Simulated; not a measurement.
# Mn2C2O6, PBE: a self-consistent calculation at fixed positions

Program: an electronic-structure code (development build), plane waves with its own PAW datasets. The cell is strained, with displaced atoms. It was generated, and needn't be a real material.

## Input

Lengths are in Å, energies in eV and positions fractional. Keys for the starting density, mixing and convergence are left out.

```yaml
crystal:
  lattice:
    - [4.879912, 0.010558, 8.4e-05]
    - [-2.430813, 4.215631, -0.000976]
    - [-0.006003, -2.815115, 5.348205]
  atoms:
    - { symbol: Mn, position: [0.996696, 0.987428, 0.992523] }
    - { symbol: Mn, position: [0.519412, 0.989695, 0.496524] }
    - { symbol: C, position: [0.248545, 0.505802, 0.755448] }
    - { symbol: C, position: [0.763279, 0.505074, 0.253068] }
    - { symbol: O, position: [0.517908, 0.495539, 0.749291] }
    - { symbol: O, position: [0.253027, 0.780599, 0.755904] }
    - { symbol: O, position: [0.982829, 0.223102, 0.743123] }
    - { symbol: O, position: [0.47655, 0.505881, 0.253998] }
    - { symbol: O, position: [0.76012, 0.224573, 0.245032] }
    - { symbol: O, position: [0.997703, 0.765703, 0.264226] }
kpoints:
  mp_grid: { grid: [5, 5, 4], shift: [0.0, 0.0, 0.0] }
magnetization:
  spin_polarized: false
scf:
  occupations: { method: fermi_dirac }
  lower_state_search: "off"
hamiltonian:
  pseudopotentials: { kind: paw }
  xc: pbe
basis:
  ecutwfc: 420
```

## Result

- Free energy: -11697.2601 eV per cell, -1169.7260 eV per atom (its zero depends on the PAW datasets)
- Energy extrapolated to zero smearing: -11697.0250 eV per cell
- Valence electrons: 74
- k-points at the start of the run: 51
- Spin: not polarised

Electrons near each atom are the smooth valence density's integral over a sphere (radii in Å: Mn 1.40, C 1.06, O 0.95). The spheres may overlap, only waves up to 11 Å⁻¹ are summed, and the values aren't ionic charges.

| Atom | Electrons |
|---|---|
| Mn 1 | 14.03 |
| Mn 2 | 14.04 |
| C 3 | 5.50 |
| C 4 | 5.82 |
| O 5 | 5.83 |
| O 6 | 5.86 |
| O 7 | 5.88 |
| O 8 | 5.78 |
| O 9 | 5.84 |
| O 10 | 6.07 |

Long-wave Fourier components of the smooth valence density, as its integral over the cell times exp(-iG·r), in electrons:

| h k l | d, Å | Re | Im |
|---|---|---|---|
| 0 0 1 | 5.348 | -0.48 | 0.33 |
| 1 0 0 | 4.093 | 0.57 | 2.15 |
| 0 1 -1 | 4.082 | -0.24 | -0.88 |
| 1 -1 0 | 4.078 | 0.93 | 2.04 |
| 1 0 -1 | 3.744 | 9.39 | -1.52 |
| 0 1 0 | 3.735 | 11.2 | 1.87 |
| 1 -1 1 | 3.733 | 11.2 | -1.94 |
| 1 0 1 | 2.911 | 30.7 | -1.01 |
| 0 1 -2 | 2.908 | 31.8 | 0.27 |
| 1 -1 -1 | 2.906 | 28.8 | -2.68 |
| 0 0 2 | 2.674 | -8.68 | 2.14 |
| 1 0 -2 | 2.557 | -0.88 | 0.33 |
| 0 1 1 | 2.554 | 0.36 | 0.62 |
| 1 -1 2 | 2.554 | 0.57 | 1.47 |

This state isn't known to be the ground state.
